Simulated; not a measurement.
# Na2N2O6, a composed functional: a self-consistent calculation at fixed positions

Program: an electronic-structure code (development build), plane waves with its own PAW datasets. The cell is a known structure type with other elements put in, at an estimated volume, with no exact symmetry. It was generated, and needn't be a real material.

## Input

Lengths are in Å, energies in eV and positions fractional. Keys for the starting density, mixing and convergence are left out.

```yaml
crystal:
  lattice:
    - [5.17210089, -0.05624912, -0.04428617]
    - [-2.63476382, 4.32568466, -0.05984782]
    - [-2.65126175, 1.35594523, 5.5762178]
  atoms:
    - { symbol: Na, position: [0.004046, 0.994045, 0.016903] }
    - { symbol: Na, position: [0.518631, 0.472004, 0.50731] }
    - { symbol: "N", position: [0.275333, 0.782399, 0.750996] }
    - { symbol: "N", position: [0.756211, 0.254192, 0.244173] }
    - { symbol: O, position: [0.49699, 0.762417, 0.754595] }
    - { symbol: O, position: [0.268402, 0.013829, 0.767595] }
    - { symbol: O, position: [0.000777, 0.48689, 0.769494] }
    - { symbol: O, position: [0.512244, 0.242377, 0.258136] }
    - { symbol: O, position: [0.759383, 0.010642, 0.254187] }
    - { symbol: O, position: [0.99733, 0.469344, 0.246276] }
kpoints:
  mp_grid: { grid: [4, 4, 3], shift: [0.0, 0.0, 0.5] }
magnetization:
  spin_polarized: false
scf:
  occupations: { method: methfessel_paxton, width: 0.0828 }
  lower_state_search: "off"
hamiltonian:
  pseudopotentials: { kind: paw }
  xc:
    exchange: { pbe: { weight: 1.0, kappa: 0.62, mu: 0.208 } }
    correlation: pbe
basis:
  ecutwfc: 420
```

## Result

- Free energy: -7119.8033 eV per cell, -711.9803 eV per atom (its zero depends on the PAW datasets)
- Energy extrapolated to zero smearing: -7119.8033 eV per cell
- Valence electrons: 64
- k-points at the start of the run: 26
- Spin: not polarised

Electrons near each atom are the smooth valence density's integral over a sphere (radii in Å: Na 1.40, N 1.02, O 0.95). The spheres may overlap, only waves up to 11 Å⁻¹ are summed, and the values aren't ionic charges.

| Atom | Electrons |
|---|---|
| Na 1 | 8.37 |
| Na 2 | 8.37 |
| N 3 | 6.56 |
| N 4 | 7.29 |
| O 5 | 6.09 |
| O 6 | 6.00 |
| O 7 | 5.70 |
| O 8 | 5.97 |
| O 9 | 6.10 |
| O 10 | 6.27 |

Long-wave Fourier components of the smooth valence density, as its integral over the cell times exp(-iG·r), in electrons:

| h k l | d, Å | Re | Im |
|---|---|---|---|
| 0 0 1 | 5.578 | 1.30 | -0.57 |
| 1 -1 -1 | 4.318 | -1.41 | 2.00 |
| 1 0 0 | 4.207 | -0.59 | 1.13 |
| 0 1 0 | 4.198 | 1.42 | -3.35 |
| 1 -1 0 | 3.953 | -4.02 | -1.34 |
| 1 0 -1 | 3.941 | -2.14 | 0.91 |
| 0 1 1 | 3.763 | -2.95 | 1.35 |
| 0 1 -1 | 3.055 | 28.0 | 1.93 |
| 1 -1 -2 | 3.049 | 28.0 | -0.73 |
| 1 0 1 | 2.976 | 28.8 | -3.83 |
| 0 0 2 | 2.789 | -17.9 | 0.49 |
| 1 0 -2 | 2.706 | -0.37 | 0.86 |
| 1 -1 1 | 2.686 | 0.16 | 0.93 |
| 0 1 2 | 2.592 | -1.02 | 0.46 |

This state isn't known to be the ground state.
